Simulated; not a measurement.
# Bi2Ba2S8B2, a composed functional: a self-consistent calculation at fixed positions

Program: an electronic-structure code (development build), plane waves with its own PAW datasets. The cell is a crystal's, with a point defect. It was generated, and needn't be a real material.

## Input

Lengths are in Å, energies in eV and positions fractional. Keys for the starting density, mixing and convergence are left out.

```yaml
crystal:
  lattice:
    - [-0.001893, 6.126934, -0.043087]
    - [7.292514, -3.065739, 0.045475]
    - [1.455674, 0.050621, -7.283612]
  atoms:
    - { symbol: Bi, position: [0.470367, 0.920348, 0.260633] }
    - { symbol: Bi, position: [0.553588, 0.081674, 0.729842] }
    - { symbol: Ba, position: [0.810326, 0.638756, 0.676731] }
    - { symbol: Ba, position: [0.167343, 0.360193, 0.324812] }
    - { symbol: S, position: [0.325563, 0.662406, 0.556379] }
    - { symbol: B, position: [0.663279, 0.313177, 0.460036] }
    - { symbol: S, position: [0.938314, 0.910159, 0.317275] }
    - { symbol: S, position: [0.025779, 0.066006, 0.681524] }
    - { symbol: S, position: [0.615437, 0.728272, 0.076908] }
    - { symbol: S, position: [0.906931, 0.282514, 0.939078] }
    - { symbol: S, position: [0.379125, 0.27489, 0.919676] }
    - { symbol: S, position: [0.098316, 0.711965, 0.088712] }
    - { symbol: S, position: [0.91751, 0.818877, 0.140956] }
    - { symbol: B, position: [0.130911, 0.215288, 0.839179] }
kpoints:
  mp_grid: { grid: [3, 3, 3], shift: [0.5, 0.0, 0.5] }
magnetization:
  spin_polarized: false
scf:
  occupations: { method: fermi_dirac }
  lower_state_search: "off"
hamiltonian:
  pseudopotentials: { kind: paw }
  xc: { exchange: pbe, correlation: none }
basis:
  ecutwfc: 420
```

## Result

- Free energy: -43623.4189 eV per cell, -3115.9585 eV per atom (its zero depends on the PAW datasets)
- Energy extrapolated to zero smearing: -43623.3372 eV per cell
- Valence electrons: 104
- k-points at the start of the run: 14
- Spin: not polarised

Electrons near each atom are the smooth valence density's integral over a sphere (radii in Å: Bi 1.40, Ba 1.40, S 1.32, B 1.15). The spheres may overlap, only waves up to 11 Å⁻¹ are summed, and the values aren't ionic charges.

| Atom | Electrons |
|---|---|
| Bi 1 | 12.74 |
| Bi 2 | 12.80 |
| Ba 3 | 7.37 |
| Ba 4 | 7.37 |
| S 5 | 5.32 |
| B 6 | 2.32 |
| S 7 | 6.38 |
| S 8 | 5.61 |
| S 9 | 5.88 |
| S 10 | 5.49 |
| S 11 | 5.82 |
| S 12 | 6.04 |
| S 13 | 7.71 |
| B 14 | 3.86 |

Long-wave Fourier components of the smooth valence density, as the integral over the cell of the density times exp(-iG·r), in electrons:

| h k l | d, Å | Re | Im |
|---|---|---|---|
| 0 0 1 | 7.288 | 1.52 | -1.22 |
| 0 1 0 | 7.155 | 16.9 | 4.41 |
| 0 1 1 | 5.683 | 18.3 | -1.80 |
| 1 -1 0 | 5.639 | -6.10 | 3.42 |
| 1 0 0 | 5.625 | -5.10 | 1.38 |
| 0 1 -1 | 4.675 | -16.4 | 0.52 |
| 1 0 1 | 4.657 | -4.80 | -0.95 |
| 1 -1 -1 | 4.602 | -5.57 | -1.82 |
| 1 -1 1 | 4.330 | 11.4 | -2.79 |
| 1 0 -1 | 4.274 | 10.3 | 3.71 |
| 1 -2 0 | 3.770 | -13.5 | -1.73 |
| 1 1 0 | 3.758 | -15.1 | 3.81 |
| 0 0 2 | 3.644 | -17.9 | -4.72 |
| 1 1 1 | 3.582 | -6.26 | 1.80 |

This state isn't known to be the ground state.
